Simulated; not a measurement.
# Na5SCoO2, r2SCAN: a self-consistent calculation at fixed positions

Program: an electronic-structure code (development build), plane waves with its own PAW datasets. The cell matches entry 1534561 of the Crystallography Open Database, at 0.976 times its volume per atom.

## Input

Lengths are in Å, energies in eV and positions fractional. Keys for the starting density, mixing and convergence are left out.

```yaml
crystal:
  lattice:
    - [4.560998, 0.0, 0.0]
    - [0.0, 4.560998, 0.0]
    - [0.0, 0.0, 7.991195]
  atoms:
    - { symbol: Na, position: [0.0, 0.0, 0.5] }
    - { symbol: S, position: [0.5, 0.5, 0.5] }
    - { symbol: Na, position: [0.0, 0.5, 0.2558] }
    - { symbol: Na, position: [0.5, 0.0, 0.2558] }
    - { symbol: Na, position: [0.0, 0.5, 0.7442] }
    - { symbol: Na, position: [0.5, 0.0, 0.7442] }
    - { symbol: Co, position: [0.0, 0.0, 0.0] }
    - { symbol: O, position: [0.0, 0.0, 0.2187] }
    - { symbol: O, position: [0.0, 0.0, 0.7813] }
kpoints:
  mp_grid: { grid: [4, 4, 3], shift: [0.5, 0.5, 0.0] }
magnetization:
  spin_polarized: false
scf:
  occupations: { method: fermi_dirac }
  lower_state_search: "off"
hamiltonian:
  pseudopotentials: { kind: paw }
  xc: r2scan
basis:
  ecutwfc: 500
```

## Result

- Free energy: -14622.2395 eV per cell, -1624.6933 eV per atom (its zero depends on the PAW datasets)
- Energy extrapolated to zero smearing: -14622.0968 eV per cell
- Valence electrons: 80
- k-points at the start of the run: 6
- Spin: not polarised

Electrons near each atom are the smooth valence density's integral over a sphere (radii in Å: Na 1.40, S 1.32, Co 1.39, O 0.95). The spheres may overlap, only waves up to 11 Å⁻¹ are summed, and the values aren't ionic charges.

| Atom | Electrons |
|---|---|
| Na 1 | 8.40 |
| S 2 | 5.28 |
| Na 3 | 8.38 |
| Na 4 | 8.38 |
| Na 5 | 8.38 |
| Na 6 | 8.38 |
| Co 7 | 17.43 |
| O 8 | 5.73 |
| O 9 | 5.73 |

Long-wave Fourier components of the smooth valence density, as its integral over the cell times exp(-iG·r), in electrons:

| h k l | d, Å | Re | Im |
|---|---|---|---|
| 0 0 1 | 7.991 | 3.33 | 0.00 |
| 0 1 0 | 4.561 | 28.9 | 0.00 |
| 1 0 0 | 4.561 | 28.9 | 0.00 |
| 0 0 2 | 3.996 | -13.5 | 0.00 |
| 0 1 1 | 3.961 | 12.8 | 0.00 |
| 0 1 -1 | 3.961 | 12.8 | 0.00 |
| 1 0 1 | 3.961 | 12.8 | 0.00 |
| 1 0 -1 | 3.961 | 12.8 | 0.00 |
| 1 1 0 | 3.225 | 4.92 | 0.00 |
| 1 -1 0 | 3.225 | 4.92 | 0.00 |
| 0 1 2 | 3.006 | 8.05 | 0.00 |
| 0 1 -2 | 3.006 | 8.05 | 0.00 |
| 1 0 2 | 3.006 | 8.05 | 0.00 |
| 1 0 -2 | 3.006 | 8.05 | 0.00 |

This state isn't known to be the ground state.
